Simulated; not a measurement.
# Ge2ErRh2, r2SCAN: a self-consistent calculation at fixed positions

Program: an electronic-structure code (development build), plane waves with its own PAW datasets. The cell is a slab in vacuum. It was generated, and needn't be a real material.

## Input

Lengths are in Å, energies in eV and positions fractional. Keys for the starting density, mixing and convergence are left out.

```yaml
crystal:
  lattice:
    - [3.976211, 0.0, 0.0]
    - [-0.011455, -3.900129, 0.0]
    - [0.0, 0.0, 21.22515322]
  atoms:
    - { symbol: Ge, position: [0.536582, 0.602343, 0.47511137] }
    - { symbol: Ge, position: [0.076073, 0.113676, 0.59953175] }
    - { symbol: Er, position: [0.08069, 0.099379, 0.40046825] }
    - { symbol: Rh, position: [0.592834, 0.14946, 0.53100208] }
    - { symbol: Rh, position: [0.071733, 0.607101, 0.53977816] }
kpoints:
  mp_grid: { grid: [5, 5, 1], shift: [0.0, 0.5, 0.0] }
magnetization:
  spin_polarized: false
scf:
  occupations: { method: fermi_dirac }
hamiltonian:
  pseudopotentials: { kind: paw }
  xc: r2scan
efield:
  axis: 3
  dipole_correction: true
  amplitude: 0.252
basis:
  ecutwfc: 500
```

## Result

- Free energy: -33533.7651 eV per cell, -6706.7530 eV per atom (its zero depends on the PAW datasets)
- Energy extrapolated to zero smearing: -33533.5391 eV per cell
- Valence electrons: 84
- k-points at the start of the run: 13
- Spin: not polarised

Electrons near each atom are the smooth valence density's integral over a sphere (radii in Å: Ge 1.40, Er 1.40, Rh 1.40). The spheres may overlap, only waves up to 11 Å⁻¹ are summed, and the values aren't ionic charges.

| Atom | Electrons |
|---|---|
| Ge 1 | 13.73 |
| Ge 2 | 13.24 |
| Er 3 | 19.88 |
| Rh 4 | 16.73 |
| Rh 5 | 16.64 |

Long-wave Fourier components of the smooth valence density, as its integral over the cell times exp(-iG·r), in electrons:

| h k l | d, Å | Re | Im |
|---|---|---|---|
| 0 0 1 | 21.225 | -75.4 | 0.65 |
| 0 0 2 | 10.613 | 53.2 | -2.73 |
| 0 0 3 | 7.075 | -26.1 | 6.55 |
| 0 0 4 | 5.306 | 3.43 | -11.3 |
| 0 0 5 | 4.245 | 8.92 | 15.5 |
| 1 0 0 | 3.976 | 14.4 | -9.20 |
| 1 0 1 | 3.908 | -11.1 | 6.34 |
| 1 0 -1 | 3.908 | -8.38 | 6.99 |
| 0 1 0 | 3.900 | 10.4 | -12.6 |
| 0 1 1 | 3.836 | -6.99 | 6.85 |
| 0 1 -1 | 3.836 | -6.16 | 12.2 |
| 1 0 2 | 3.723 | -0.14 | -0.39 |
| 1 0 -2 | 3.723 | -4.31 | 0.05 |
| 0 1 2 | 3.661 | -2.88 | 2.43 |

This state isn't known to be the ground state.
